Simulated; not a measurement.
# F6Mg2Ge2, PBE with spin-orbit coupling: a self-consistent calculation at fixed positions

Program: an electronic-structure code (development build), plane waves with its own PAW datasets. The cell is a known structure type with other elements put in, at an estimated volume. It was generated, and needn't be a real material.

## Input

Lengths are in Å, energies in eV and positions fractional. Keys for the starting density, mixing and convergence are left out.

```yaml
crystal:
  lattice:
    - [2.518389, 4.361972, 0.0]
    - [-2.518389, 4.361972, 0.0]
    - [0.0, -2.907981, 4.761969]
  atoms:
    - { symbol: F, position: [0.5621, 0.9537, 0.7248] }
    - { symbol: F, position: [0.209, 0.5621, 0.7248] }
    - { symbol: F, position: [0.9537, 0.209, 0.7248] }
    - { symbol: F, position: [0.4379, 0.0463, 0.2752] }
    - { symbol: F, position: [0.791, 0.4379, 0.2752] }
    - { symbol: F, position: [0.0463, 0.791, 0.2752] }
    - { symbol: Mg, position: [0.3586, 0.3586, 0.0758] }
    - { symbol: Mg, position: [0.6414, 0.6414, 0.9242] }
    - { symbol: Ge, position: [0.157, 0.157, 0.471] }
    - { symbol: Ge, position: [0.843, 0.843, 0.529] }
kpoints:
  mp_grid: { grid: [4, 4, 4], shift: [0.0, 0.0, 0.0] }
magnetization:
  noncollinear: true
  spin_orbit: true
scf:
  occupations: { method: fermi_dirac }
hamiltonian:
  pseudopotentials: { kind: paw_fr }
  xc: pbe
basis:
  ecutwfc: 420
```

## Result

- Free energy: -17279.1120 eV per cell, -1727.9112 eV per atom (its zero depends on the PAW datasets)
- Energy extrapolated to zero smearing: -17279.0782 eV per cell
- Valence electrons: 90
- k-points at the start of the run: 64 (the crystal's symmetry wasn't imposed)
- Spin: spinor wavefunctions, with every site's spin moment under 0.01 μB

Electrons near each atom are the smooth valence density's integral over a sphere (radii in Å: F 0.96, Mg 1.40, Ge 1.40). The spheres may overlap, only waves up to 11 Å⁻¹ are summed, and the values aren't ionic charges.

| Atom | Electrons |
|---|---|
| F 1 | 6.85 |
| F 2 | 6.85 |
| F 3 | 6.85 |
| F 4 | 6.85 |
| F 5 | 6.85 |
| F 6 | 6.85 |
| Mg 7 | 9.22 |
| Mg 8 | 9.22 |
| Ge 9 | 14.25 |
| Ge 10 | 14.25 |

Long-wave Fourier components of the smooth valence density, as its integral over the cell times exp(-iG·r), in electrons:

| h k l | d, Å | Re | Im |
|---|---|---|---|
| 0 0 1 | 4.762 | -14.1 | 0.00 |
| 0 1 0 | 4.172 | 5.76 | 0.00 |
| 1 0 0 | 4.172 | 5.76 | 0.00 |
| 1 1 -1 | 4.172 | 5.76 | 0.00 |
| 0 1 -1 | 3.723 | -15.6 | 0.00 |
| 1 0 -1 | 3.723 | -15.6 | 0.00 |
| 1 1 0 | 3.723 | -15.6 | 0.00 |
| 0 1 1 | 2.763 | -22.7 | 0.00 |
| 1 0 1 | 2.763 | -22.7 | 0.00 |
| 1 1 -2 | 2.763 | -22.7 | 0.00 |
| 1 -1 0 | 2.518 | 16.7 | 0.00 |
| 1 2 -1 | 2.518 | 16.7 | 0.00 |
| 2 1 -1 | 2.518 | 16.7 | 0.00 |
| 0 1 -2 | 2.390 | 5.39 | 0.00 |

This state isn't known to be the ground state.
